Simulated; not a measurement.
# Co3S2Pb2, a composed functional: a self-consistent calculation at fixed positions

Program: an electronic-structure code (development build), plane waves with its own PAW datasets. The cell is a known structure type with other elements put in, then strained and with its atoms displaced. It was generated, and needn't be a real material.

## Input

Lengths are in Å, energies in eV and positions fractional. Keys for the starting density, mixing and convergence are left out.

```yaml
crystal:
  lattice:
    - [2.836166, 4.691797, 0.044641]
    - [-2.766695, 4.651688, -0.04715]
    - [0.054665, -3.115723, 4.639523]
  atoms:
    - { symbol: Co, position: [0.982954, 0.992837, 0.493482] }
    - { symbol: Co, position: [0.500626, 0.981481, 0.493348] }
    - { symbol: Co, position: [0.991787, 0.492057, 0.492619] }
    - { symbol: S, position: [0.284222, 0.279694, 0.847588] }
    - { symbol: S, position: [0.724889, 0.72286, 0.166473] }
    - { symbol: Pb, position: [0.496458, 0.50329, 0.49235] }
    - { symbol: Pb, position: [0.00683, 0.000698, 0.008485] }
kpoints:
  mp_grid: { grid: [4, 4, 4], shift: [0.0, 0.5, 0.0] }
magnetization:
  spin_polarized: false
scf:
  occupations: { method: fermi_dirac }
  lower_state_search: "off"
hamiltonian:
  pseudopotentials: { kind: paw }
  xc: { exchange: r2scan, correlation: pbesol }
basis:
  ecutwfc: 500
```

## Result

- Free energy: -41096.3010 eV per cell, -5870.9001 eV per atom (its zero depends on the PAW datasets)
- Energy extrapolated to zero smearing: -41096.2200 eV per cell
- Valence electrons: 91
- k-points at the start of the run: 32
- Spin: not polarised

Electrons near each atom are the smooth valence density's integral over a sphere (radii in Å: Co 1.39, S 1.32, Pb 1.40). The spheres may overlap, only waves up to 11 Å⁻¹ are summed, and the values aren't ionic charges.

| Atom | Electrons |
|---|---|
| Co 1 | 17.00 |
| Co 2 | 16.93 |
| Co 3 | 16.86 |
| S 4 | 5.45 |
| S 5 | 5.65 |
| Pb 6 | 12.08 |
| Pb 7 | 11.98 |

Long-wave Fourier components of the smooth valence density, as its integral over the cell times exp(-iG·r), in electrons:

| h k l | d, Å | Re | Im |
|---|---|---|---|
| 0 0 1 | 4.637 | -40.0 | -3.17 |
| 1 0 0 | 4.607 | 13.1 | 1.78 |
| 0 1 0 | 4.475 | 13.1 | 1.81 |
| 1 1 -1 | 4.429 | 13.0 | 0.74 |
| 0 1 -1 | 3.989 | -2.18 | -1.52 |
| 1 0 -1 | 3.918 | -2.20 | -1.92 |
| 1 1 0 | 3.876 | -2.29 | -1.04 |
| 1 0 1 | 2.862 | 5.49 | -3.05 |
| 1 -1 0 | 2.800 | 6.28 | 2.15 |
| 1 1 -2 | 2.791 | 4.85 | 0.34 |
| 0 1 1 | 2.773 | 5.02 | -2.22 |
| 2 1 -1 | 2.739 | 6.07 | -2.66 |
| 1 2 -1 | 2.705 | 5.61 | -1.33 |
| 0 1 -2 | 2.434 | 8.23 | 1.47 |

This state isn't known to be the ground state.
